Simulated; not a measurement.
# O8P2H4Rb2, PBE: a self-consistent calculation at fixed positions

Program: an electronic-structure code (development build), plane waves with its own PAW datasets. The cell is strained, with displaced atoms. It was generated, and needn't be a real material.

## Input

Lengths are in Å, energies in eV and positions fractional. Keys for the starting density, mixing and convergence are left out.

```yaml
crystal:
  lattice:
    - [-0.017841, 5.44823, 3.577353]
    - [0.018792, -5.42108, 3.537343]
    - [5.505809, -0.032111, -3.556638]
  atoms:
    - { symbol: O, position: [0.259484, 0.044039, 0.054884] }
    - { symbol: O, position: [0.998432, 0.226763, 0.949002] }
    - { symbol: O, position: [0.968449, 0.232055, 0.440625] }
    - { symbol: O, position: [0.796672, 0.527325, 0.556428] }
    - { symbol: P, position: [0.001609, 0.009507, 0.012023] }
    - { symbol: P, position: [0.740581, 0.247678, 0.500249] }
    - { symbol: H, position: [0.276363, 0.912723, 0.920626] }
    - { symbol: H, position: [0.99857, 0.364729, 0.075608] }
    - { symbol: H, position: [0.112094, 0.253214, 0.579781] }
    - { symbol: H, position: [0.672196, 0.529882, 0.414879] }
    - { symbol: Rb, position: [0.522904, 0.523777, 0.994004] }
    - { symbol: Rb, position: [0.272138, 0.777689, 0.504255] }
    - { symbol: O, position: [0.973125, 0.031096, 0.229716] }
    - { symbol: O, position: [0.818013, 0.762011, 0.777285] }
    - { symbol: O, position: [0.498104, 0.04896, 0.264639] }
    - { symbol: O, position: [0.775844, 0.214757, 0.720048] }
kpoints:
  mp_grid: { grid: [4, 4, 3], shift: [0.0, 0.5, 0.0] }
magnetization:
  spin_polarized: false
scf:
  occupations: { method: fermi_dirac }
  lower_state_search: "off"
hamiltonian:
  pseudopotentials: { kind: paw }
  xc: pbe
basis:
  ecutwfc: 420
```

## Result

- Free energy: -12638.6634 eV per cell, -789.9165 eV per atom (its zero depends on the PAW datasets)
- Energy extrapolated to zero smearing: -12638.6495 eV per cell
- Valence electrons: 80
- k-points at the start of the run: 24
- Spin: not polarised

Electrons near each atom are the smooth valence density's integral over a sphere (radii in Å: O 0.95, P 1.39, H 0.66, Rb 1.40). The spheres may overlap, only waves up to 11 Å⁻¹ are summed, and the values aren't ionic charges.

| Atom | Electrons |
|---|---|
| O 1 | 6.04 |
| O 2 | 6.02 |
| O 3 | 5.97 |
| O 4 | 5.99 |
| P 5 | 10.29 |
| P 6 | 9.49 |
| H 7 | 0.77 |
| H 8 | 0.91 |
| H 9 | 0.94 |
| H 10 | 0.89 |
| Rb 11 | 7.46 |
| Rb 12 | 7.46 |
| O 13 | 6.03 |
| O 14 | 5.97 |
| O 15 | 5.95 |
| O 16 | 5.99 |

Long-wave Fourier components of the smooth valence density, as its integral over the cell times exp(-iG·r), in electrons:

| h k l | d, Å | Re | Im |
|---|---|---|---|
| 0 0 1 | 5.506 | 0.24 | -0.12 |
| 1 -1 0 | 5.434 | 0.73 | 0.33 |
| 1 0 -1 | 5.258 | 10.1 | -11.0 |
| 1 0 0 | 5.243 | 11.8 | 9.64 |
| 0 1 0 | 5.231 | 11.2 | -10.9 |
| 0 1 -1 | 5.214 | 10.9 | 10.0 |
| 1 -1 -1 | 3.881 | 19.8 | 0.37 |
| 1 -1 1 | 3.855 | 20.3 | 0.11 |
| 1 1 -1 | 3.557 | 0.82 | -0.55 |
| 1 0 -2 | 3.132 | 3.27 | -12.7 |
| 0 1 1 | 3.127 | 2.24 | -12.5 |
| 1 0 1 | 3.123 | -11.9 | -3.74 |
| 0 1 -2 | 3.116 | -12.7 | -2.29 |
| 2 -1 -1 | 3.112 | -14.8 | 5.05 |

This state isn't known to be the ground state.
